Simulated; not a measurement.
# Pd6La2, r2SCAN: a self-consistent calculation at fixed positions

Program: an electronic-structure code (development build), plane waves with its own PAW datasets. The cell is a slab in vacuum. It was generated, and needn't be a real material.

## Input

Lengths are in Å, energies in eV and positions fractional. Keys for the starting density, mixing and convergence are left out.

```yaml
crystal:
  lattice:
    - [4.217573, 0.0, 0.0]
    - [0.035749, 4.103641, 0.0]
    - [0.0, 0.0, 16.959556]
  atoms:
    - { symbol: Pd, position: [0.4914, 0.486957, 0.17275] }
    - { symbol: Pd, position: [0.513621, 0.463876, 0.420303] }
    - { symbol: Pd, position: [0.02823, 0.516909, 0.062558] }
    - { symbol: Pd, position: [0.968225, 0.494954, 0.306053] }
    - { symbol: Pd, position: [0.533159, 0.011964, 0.058691] }
    - { symbol: Pd, position: [0.472485, 0.021422, 0.289042] }
    - { symbol: La, position: [0.976919, 0.997419, 0.182892] }
    - { symbol: La, position: [0.01659, 0.946028, 0.418509] }
kpoints:
  mp_grid: { grid: [4, 5, 1], shift: [0.0, 0.0, 0.0] }
magnetization:
  spin_polarized: false
scf:
  occupations: { method: fermi_dirac }
  lower_state_search: "off"
hamiltonian:
  pseudopotentials: { kind: paw }
  xc: r2scan
basis:
  ecutwfc: 500
```

## Result

- Free energy: -54446.4949 eV per cell, -6805.8119 eV per atom (its zero depends on the PAW datasets)
- Energy extrapolated to zero smearing: -54446.4283 eV per cell
- Valence electrons: 130
- k-points at the start of the run: 11
- Spin: not polarised

Electrons near each atom are the smooth valence density's integral over a sphere (radii in Å: Pd 1.40, La 1.40). The spheres may overlap, only waves up to 11 Å⁻¹ are summed, and the values aren't ionic charges.

| Atom | Electrons |
|---|---|
| Pd 1 | 17.42 |
| Pd 2 | 17.35 |
| Pd 3 | 17.22 |
| Pd 4 | 17.45 |
| Pd 5 | 17.20 |
| Pd 6 | 17.43 |
| La 7 | 8.49 |
| La 8 | 8.34 |

Long-wave Fourier components of the smooth valence density, as its integral over the cell times exp(-iG·r), in electrons:

| h k l | d, Å | Re | Im |
|---|---|---|---|
| 0 0 1 | 16.960 | 10.4 | -86.1 |
| 0 0 2 | 8.480 | -5.21 | -3.16 |
| 0 0 3 | 5.653 | 12.8 | -28.8 |
| 0 0 4 | 4.240 | -3.47 | -16.4 |
| 1 0 0 | 4.217 | -16.3 | 1.54 |
| 0 1 0 | 4.104 | -16.2 | -4.16 |
| 1 0 1 | 4.093 | 2.46 | 10.5 |
| 1 0 -1 | 4.093 | 0.93 | -11.4 |
| 0 1 1 | 3.989 | 1.29 | 12.2 |
| 0 1 -1 | 3.989 | 8.27 | -9.05 |
| 1 0 2 | 3.776 | -0.20 | 2.83 |
| 1 0 -2 | 3.776 | 1.62 | -1.57 |
| 0 1 2 | 3.694 | -0.03 | 0.31 |
| 0 1 -2 | 3.694 | -3.22 | 3.66 |

This state isn't known to be the ground state.
